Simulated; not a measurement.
# Sr2Se8K2P2, a composed functional: a self-consistent calculation at fixed positions

Program: an electronic-structure code (development build), plane waves with its own PAW datasets. The cell is a known structure type with other elements put in, then strained and with its atoms displaced. It was generated, and needn't be a real material.

## Input

Lengths are in Å, energies in eV and positions fractional. Keys for the starting density, mixing and convergence are left out.

```yaml
crystal:
  lattice:
    - [6.719081, -0.056361, 0.056556]
    - [-0.057227, 6.674341, -0.064205]
    - [-2.623652, -0.056973, 8.463733]
  atoms:
    - { symbol: Sr, position: [0.745727, 0.181126, 0.549678] }
    - { symbol: Sr, position: [0.261435, 0.750107, 0.450466] }
    - { symbol: Se, position: [0.102542, 0.245043, 0.829738] }
    - { symbol: Se, position: [0.905258, 0.760266, 0.148695] }
    - { symbol: Se, position: [0.127667, 0.226336, 0.445743] }
    - { symbol: Se, position: [0.881618, 0.741987, 0.579611] }
    - { symbol: Se, position: [0.489133, 0.003374, 0.25251] }
    - { symbol: Se, position: [0.489697, 0.471065, 0.748614] }
    - { symbol: Se, position: [0.544569, 0.992643, 0.740627] }
    - { symbol: Se, position: [0.528284, 0.491664, 0.284149] }
    - { symbol: K, position: [0.764495, 0.25267, 0.070031] }
    - { symbol: K, position: [0.207714, 0.778574, 0.920643] }
    - { symbol: P, position: [0.295968, 0.211602, 0.696766] }
    - { symbol: P, position: [0.720854, 0.737864, 0.302495] }
kpoints:
  mp_grid: { grid: [3, 3, 2], shift: [0.0, 0.5, 0.0] }
magnetization:
  spin_polarized: false
scf:
  occupations: { method: fermi_dirac }
  lower_state_search: "off"
hamiltonian:
  pseudopotentials: { kind: paw }
  xc: { exchange: { slater: 0.29, rpbe: 0.71 }, correlation: lda }
basis:
  ecutwfc: 420
```

## Result

- Free energy: -55525.0647 eV per cell, -3966.0760 eV per atom (its zero depends on the PAW datasets)
- Energy extrapolated to zero smearing: -55525.0641 eV per cell
- Valence electrons: 176
- k-points at the start of the run: 10
- Spin: not polarised

Electrons near each atom are the smooth valence density's integral over a sphere (radii in Å: Sr 1.40, Se 1.40, K 1.40, P 1.39). The spheres may overlap, only waves up to 11 Å⁻¹ are summed, and the values aren't ionic charges.

| Atom | Electrons |
|---|---|
| Sr 1 | 8.15 |
| Sr 2 | 8.06 |
| Se 3 | 15.42 |
| Se 4 | 15.27 |
| Se 5 | 15.23 |
| Se 6 | 15.08 |
| Se 7 | 15.14 |
| Se 8 | 15.31 |
| Se 9 | 15.28 |
| Se 10 | 15.35 |
| K 11 | 7.84 |
| K 12 | 7.84 |
| P 13 | 5.64 |
| P 14 | 5.24 |

Long-wave Fourier components of the smooth valence density, as its integral over the cell times exp(-iG·r), in electrons:

| h k l | d, Å | Re | Im |
|---|---|---|---|
| 0 0 1 | 8.484 | -20.9 | 4.13 |
| 0 1 0 | 6.673 | 8.40 | -2.26 |
| 1 0 0 | 6.433 | -13.0 | 3.86 |
| 1 0 -1 | 6.031 | -11.6 | -1.23 |
| 0 1 -1 | 5.293 | -18.2 | 0.52 |
| 0 1 1 | 5.198 | 16.7 | 2.56 |
| 1 -1 0 | 4.683 | 16.5 | -4.62 |
| 1 1 0 | 4.582 | -12.1 | 5.12 |
| 1 0 1 | 4.535 | 12.7 | 3.76 |
| 1 -1 -1 | 4.490 | 2.79 | -5.98 |
| 1 1 -1 | 4.459 | 8.23 | 3.86 |
| 0 0 2 | 4.242 | -31.0 | 0.15 |
| 1 0 -2 | 4.131 | 14.6 | 3.30 |
| 1 -1 1 | 3.796 | -24.7 | -1.26 |

This state isn't known to be the ground state.
